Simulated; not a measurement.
# ScN, Hartree-Fock: a self-consistent calculation at fixed positions

Program: an electronic-structure code (development build), plane waves with its own PAW datasets. The cell is strained, with displaced atoms. It was generated, and needn't be a real material.

## Input

Lengths are in Å, energies in eV and positions fractional. Keys for the starting density, mixing and convergence are left out.

```yaml
crystal:
  lattice:
    - [0.013228, 2.319681, 2.280789]
    - [2.266582, 0.045409, 2.248608]
    - [2.309964, 2.330883, 0.002026]
  atoms:
    - { symbol: Sc, position: [0.915128, 0.049219, 0.992581] }
    - { symbol: "N", position: [0.579855, 0.434376, 0.50306] }
kpoints:
  mp_grid: { grid: [4, 4, 4], shift: [0, 0, 0] }
magnetization:
  spin_polarized: false
scf:
  occupations: { method: gaussian, width: 0.0152 }
hamiltonian:
  pseudopotentials: { kind: paw }
  xc: hf
basis:
  ecutwfc: 420
```

## Result

The hybrid ran on the mesh above. Its free energy and density were then corrected to a 7×7×7 mesh, by adding the change that a PBE run showed between the two meshes.

- Free energy: -2495.5972 eV per cell, -1247.7986 eV per atom (its zero depends on the PAW datasets)
- Valence electrons: 16
- k-points at the start of the run: 36
- Spin: not polarised

Electrons near each atom are the smooth valence density's integral over a sphere (radii in Å: Sc 1.40, N 1.02). The spheres may overlap, only waves up to 11 Å⁻¹ are summed, and the values aren't ionic charges.

| Atom | Electrons |
|---|---|
| Sc 1 | 9.94 |
| N 2 | 5.17 |

Long-wave Fourier components of the smooth valence density, as the integral over the cell of the density times exp(-iG·r), in electrons:

| h k l | d, Å | Re | Im |
|---|---|---|---|
| 1 1 1 | 2.658 | 2.11 | 1.85 |
| 0 0 1 | 2.655 | 2.28 | 0.32 |
| 1 0 0 | 2.639 | 1.94 | 4.41 |
| 0 1 0 | 2.589 | 2.29 | -2.94 |
| 1 0 1 | 2.302 | 6.35 | 1.19 |
| 0 1 1 | 2.281 | 7.07 | -0.17 |
| 1 1 0 | 2.263 | 7.25 | 0.79 |
| 1 1 2 | 1.641 | 3.95 | 0.70 |
| 2 1 1 | 1.626 | 2.97 | 1.28 |
| 1 0 -1 | 1.618 | 3.56 | 0.71 |
| 0 1 -1 | 1.602 | 3.61 | -0.42 |
| 1 -1 0 | 1.601 | 2.54 | 1.05 |
| 1 2 1 | 1.596 | 3.83 | 0.25 |
| 2 1 2 | 1.399 | 0.80 | 1.94 |

This state isn't known to be the ground state.
